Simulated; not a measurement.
# Sb2TeSe2, CAM-B3LYP: a self-consistent calculation at fixed positions

Program: an electronic-structure code (development build), plane waves with its own PAW datasets. The cell is strained, with displaced atoms. It was generated, and needn't be a real material.

## Input

Lengths are in Å, energies in eV and positions fractional. Keys for the starting density, mixing and convergence are left out.

```yaml
crystal:
  lattice:
    - [2.053776, 3.634515, 0.005976]
    - [-2.109837, 3.666881, -0.048349]
    - [0.148575, -2.492292, 9.953888]
  atoms:
    - { symbol: Sb, position: [0.512457, 0.335436, 0.198517] }
    - { symbol: Sb, position: [0.614298, 0.696598, 0.805816] }
    - { symbol: Te, position: [0.262859, 0.245529, 0.61151] }
    - { symbol: Se, position: [0.683642, 0.859525, 0.337859] }
    - { symbol: Se, position: [0.955304, 0.909902, 0.946917] }
kpoints:
  mp_grid: { grid: [3, 3, 1], shift: [0, 0, 0] }
magnetization:
  spin_polarized: false
scf:
  occupations: { method: fermi_dirac, width: 0.0537 }
hamiltonian:
  pseudopotentials: { kind: paw }
  xc: cam_b3lyp
basis:
  ecutwfc: 420
```

## Result

The hybrid ran on the mesh above. Its free energy and density were then corrected to a 5×5×2 mesh, by adding the change that a BLYP run showed between the two meshes.

- Free energy: -30975.5464 eV per cell, -6195.1093 eV per atom (its zero depends on the PAW datasets)
- Valence electrons: 78
- k-points at the start of the run: 5
- Spin: not polarised

Electrons near each atom are the smooth valence density's integral over a sphere (radii in Å: Sb 1.40, Te 1.40, Se 1.40). The spheres may overlap, only waves up to 11 Å⁻¹ are summed, and the values aren't ionic charges.

| Atom | Electrons |
|---|---|
| Sb 1 | 12.94 |
| Sb 2 | 13.21 |
| Te 3 | 14.05 |
| Se 4 | 15.02 |
| Se 5 | 15.30 |

Long-wave Fourier components of the smooth valence density, as the integral over the cell of the density times exp(-iG·r), in electrons:

| h k l | d, Å | Re | Im |
|---|---|---|---|
| 0 0 1 | 9.937 | 4.19 | 1.66 |
| 0 0 2 | 4.968 | -11.7 | 8.44 |
| 1 1 -1 | 3.628 | 6.48 | 9.31 |
| 0 1 0 | 3.601 | 9.70 | 5.90 |
| 1 0 0 | 3.574 | -11.6 | 10.9 |
| 0 1 -1 | 3.559 | 6.73 | 11.2 |
| 1 1 0 | 3.536 | -12.2 | 11.7 |
| 1 0 -1 | 3.479 | -1.24 | -1.54 |
| 0 0 3 | 3.312 | 6.86 | 18.2 |
| 1 1 -2 | 3.293 | 4.98 | 6.84 |
| 1 0 1 | 3.257 | 17.2 | 16.8 |
| 0 1 1 | 3.235 | -1.44 | 8.07 |
| 0 1 -2 | 3.147 | 41.7 | -14.1 |
| 1 1 1 | 3.097 | 34.8 | 2.88 |

This state isn't known to be the ground state.
